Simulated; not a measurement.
# S6Ba2Ca2Er2, a composed functional: a self-consistent calculation at fixed positions

Program: an electronic-structure code (development build), plane waves with its own PAW datasets. The cell is a known structure type with other elements put in, at an estimated volume. It was generated, and needn't be a real material.

## Input

Lengths are in Å, energies in eV and positions fractional. Keys for the starting density, mixing and convergence are left out.

```yaml
crystal:
  lattice:
    - [0.0, 4.043475, 0.0]
    - [8.733664, -2.021737, 0.0]
    - [1.96167, 0.0, -8.343983]
  atoms:
    - { symbol: S, position: [0.5, 0.0, 0.5] }
    - { symbol: S, position: [0.6764, 0.3528, 0.6986] }
    - { symbol: S, position: [0.3236, 0.6472, 0.3014] }
    - { symbol: S, position: [0.0, 0.0, 0.0] }
    - { symbol: S, position: [0.3263, 0.6526, 0.8683] }
    - { symbol: S, position: [0.6737, 0.3474, 0.1317] }
    - { symbol: Ba, position: [0.136, 0.272, 0.4315] }
    - { symbol: Ba, position: [0.864, 0.728, 0.5685] }
    - { symbol: Ca, position: [0.5138, 0.0276, 0.7911] }
    - { symbol: Ca, position: [0.4862, 0.9724, 0.2089] }
    - { symbol: Er, position: [0.1638, 0.3276, 0.9195] }
    - { symbol: Er, position: [0.8362, 0.6724, 0.0805] }
kpoints:
  mp_grid: { grid: [5, 2, 2], shift: [0.0, 0.5, 0.5] }
magnetization:
  spin_polarized: false
scf:
  occupations: { method: fermi_dirac }
  lower_state_search: "off"
hamiltonian:
  pseudopotentials: { kind: paw }
  xc:
    exchange: { pbe: { weight: 1.0, kappa: 1.125, mu: 0.1052 } }
    correlation: lyp
basis:
  ecutwfc: 420
```

## Result

- Free energy: -44386.7475 eV per cell, -3698.8956 eV per atom (its zero depends on the PAW datasets)
- Energy extrapolated to zero smearing: -44386.1556 eV per cell
- Valence electrons: 120
- k-points at the start of the run: 10
- Spin: not polarised

Electrons near each atom are the smooth valence density's integral over a sphere (radii in Å: S 1.32, Ba 1.40, Ca 1.40, Er 1.40). The spheres may overlap, only waves up to 11 Å⁻¹ are summed, and the values aren't ionic charges.

| Atom | Electrons |
|---|---|
| S 1 | 5.48 |
| S 2 | 5.38 |
| S 3 | 5.38 |
| S 4 | 5.51 |
| S 5 | 5.38 |
| S 6 | 5.38 |
| Ba 7 | 7.39 |
| Ba 8 | 7.39 |
| Ca 9 | 8.63 |
| Ca 10 | 8.63 |
| Er 11 | 20.06 |
| Er 12 | 20.06 |

Long-wave Fourier components of the smooth valence density, as its integral over the cell times exp(-iG·r), in electrons:

| h k l | d, Å | Re | Im |
|---|---|---|---|
| 0 1 0 | 8.502 | -5.87 | 0.00 |
| 0 0 1 | 8.344 | 29.1 | 0.00 |
| 0 1 1 | 6.781 | 2.93 | 0.00 |
| 0 1 -1 | 5.372 | -26.3 | 0.00 |
| 0 2 0 | 4.251 | -13.9 | 0.00 |
| 0 2 1 | 4.196 | -15.0 | 0.00 |
| 0 0 2 | 4.172 | 14.2 | 0.00 |
| 0 1 2 | 4.139 | 15.5 | 0.00 |
| 1 0 0 | 3.934 | 3.28 | 0.00 |
| 1 -1 0 | 3.934 | 3.28 | 0.00 |
| 1 0 1 | 3.633 | 19.8 | 0.00 |
| 1 -1 -1 | 3.633 | 19.8 | 0.00 |
| 1 0 -1 | 3.488 | 3.53 | 0.00 |
| 1 -1 1 | 3.488 | 3.53 | 0.00 |

This state isn't known to be the ground state.
